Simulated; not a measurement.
# SrAg2N4Sb, r2SCAN: a self-consistent calculation at fixed positions

Program: an electronic-structure code (development build), plane waves with its own PAW datasets. The cell is a known structure type with other elements put in, then strained and with its atoms displaced. It was generated, and needn't be a real material.

## Input

Lengths are in Å, energies in eV and positions fractional. Keys for the starting density, mixing and convergence are left out.

```yaml
crystal:
  lattice:
    - [-3.093711, 3.058328, 3.790521]
    - [3.107746, -3.060089, 3.803411]
    - [3.100575, 3.066953, -3.791958]
  atoms:
    - { symbol: Sr, position: [0.027116, 0.015325, 0.029135] }
    - { symbol: Ag, position: [0.735034, 0.25678, 0.477096] }
    - { symbol: Ag, position: [0.255411, 0.735227, 0.495618] }
    - { symbol: "N", position: [0.874477, 0.450291, 0.00284] }
    - { symbol: "N", position: [0.543495, 0.508997, 0.412243] }
    - { symbol: "N", position: [0.464105, 0.872072, 0.997327] }
    - { symbol: "N", position: [0.122639, 0.134678, 0.607732] }
    - { symbol: Sb, position: [0.501486, 0.525989, 0.001155] }
kpoints:
  mp_grid: { grid: [4, 4, 4], shift: [0.0, 0.0, 0.5] }
magnetization:
  spin_polarized: false
scf:
  occupations: { method: fermi_dirac }
  lower_state_search: "off"
hamiltonian:
  pseudopotentials: { kind: paw }
  xc: r2scan
basis:
  ecutwfc: 500
```

## Result

- Free energy: -26795.7630 eV per cell, -3349.4704 eV per atom (its zero depends on the PAW datasets)
- Energy extrapolated to zero smearing: -26795.6945 eV per cell
- Valence electrons: 83
- k-points at the start of the run: 32
- Spin: not polarised

Electrons near each atom are the smooth valence density's integral over a sphere (radii in Å: Sr 1.40, Ag 1.40, N 1.02, Sb 1.40). The spheres may overlap, only waves up to 11 Å⁻¹ are summed, and the values aren't ionic charges.

| Atom | Electrons |
|---|---|
| Sr 1 | 7.95 |
| Ag 2 | 18.10 |
| Ag 3 | 17.94 |
| N 4 | 4.53 |
| N 5 | 4.62 |
| N 6 | 4.68 |
| N 7 | 4.54 |
| Sb 8 | 13.05 |

Long-wave Fourier components of the smooth valence density, as its integral over the cell times exp(-iG·r), in electrons:

| h k l | d, Å | Re | Im |
|---|---|---|---|
| 0 1 0 | 4.815 | -9.28 | -0.07 |
| 1 0 -1 | 4.798 | -7.15 | -0.42 |
| 0 1 -1 | 4.769 | -2.34 | 2.03 |
| 1 0 0 | 4.766 | -9.01 | -0.92 |
| 0 0 1 | 4.365 | -11.4 | -3.45 |
| 1 -1 0 | 4.355 | -11.9 | 0.85 |
| 1 1 -1 | 3.797 | -21.6 | -1.96 |
| 1 -1 -1 | 3.104 | 28.2 | 0.24 |
| 1 -1 1 | 3.063 | 26.1 | 3.50 |
| 1 1 0 | 2.868 | 36.6 | -11.4 |
| 0 2 -1 | 2.866 | 34.4 | 6.58 |
| 1 1 -2 | 2.862 | 37.0 | -13.5 |
| 2 0 -1 | 2.858 | 36.1 | 8.64 |
| 0 1 1 | 2.606 | -2.11 | 5.93 |

This state isn't known to be the ground state.
